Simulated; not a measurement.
# PtF6Zn, r2SCAN with spin-orbit coupling: a self-consistent calculation at fixed positions

Program: an electronic-structure code (development build), plane waves with its own PAW datasets. The cell is strained, with displaced atoms. It was generated, and needn't be a real material.

## Input

Lengths are in Å, energies in eV and positions fractional. Keys for the starting density, mixing and convergence are left out.

```yaml
crystal:
  lattice:
    - [2.403653, 4.492243, -0.003662]
    - [-2.466258, 4.528389, 0.037842]
    - [-0.017524, -2.988623, 4.62892]
  atoms:
    - { symbol: Pt, position: [0.012193, 0.987814, 0.005694] }
    - { symbol: F, position: [0.227565, 0.63847, 0.73221] }
    - { symbol: F, position: [0.874207, 0.222749, 0.741876] }
    - { symbol: F, position: [0.648616, 0.860686, 0.750086] }
    - { symbol: F, position: [0.779173, 0.353796, 0.264094] }
    - { symbol: F, position: [0.133141, 0.770736, 0.254625] }
    - { symbol: F, position: [0.36481, 0.118866, 0.254031] }
    - { symbol: Zn, position: [0.508661, 0.509733, 0.512924] }
kpoints:
  mp_grid: { grid: [5, 4, 4], shift: [0.0, 0.5, 0.5] }
magnetization:
  noncollinear: true
  spin_orbit: true
scf:
  occupations: { method: fermi_dirac }
hamiltonian:
  pseudopotentials: { kind: paw_fr }
  xc: r2scan
basis:
  ecutwfc: 500
```

## Result

- Free energy: -20691.5739 eV per cell, -2586.4467 eV per atom (its zero depends on the PAW datasets)
- Energy extrapolated to zero smearing: -20691.5739 eV per cell
- Valence electrons: 72
- k-points at the start of the run: 40
- Spin: spinor wavefunctions, with every site's spin moment under 0.01 μB

Electrons near each atom are the smooth valence density's integral over a sphere (radii in Å: Pt 1.40, F 0.96, Zn 1.40). The spheres may overlap, only waves up to 11 Å⁻¹ are summed, and the values aren't ionic charges.

| Atom | Electrons |
|---|---|
| Pt 1 | 17.81 |
| F 2 | 6.80 |
| F 3 | 6.77 |
| F 4 | 6.77 |
| F 5 | 6.78 |
| F 6 | 6.83 |
| F 7 | 6.76 |
| Zn 8 | 11.76 |

Long-wave Fourier components of the smooth valence density, as the integral over the cell of the density times exp(-iG·r), in electrons:

| h k l | d, Å | Re | Im |
|---|---|---|---|
| 0 0 1 | 4.640 | 2.11 | 0.30 |
| 1 1 -1 | 4.281 | 5.79 | 0.86 |
| 0 1 0 | 4.139 | 6.23 | 1.96 |
| 1 0 0 | 4.060 | 6.22 | -0.37 |
| 1 1 0 | 3.798 | 27.5 | -1.35 |
| 1 0 -1 | 3.651 | 27.0 | -0.43 |
| 0 1 -1 | 3.635 | 27.7 | 2.21 |
| 1 1 -2 | 2.745 | 11.6 | 1.94 |
| 0 1 1 | 2.732 | 12.7 | -1.08 |
| 1 0 1 | 2.680 | 11.5 | -1.71 |
| 1 2 -1 | 2.575 | 2.99 | -0.40 |
| 2 1 -1 | 2.542 | 3.87 | -0.88 |
| 1 -1 0 | 2.434 | 2.93 | -0.74 |
| 1 1 1 | 2.377 | -2.06 | 1.07 |

This state isn't known to be the ground state.
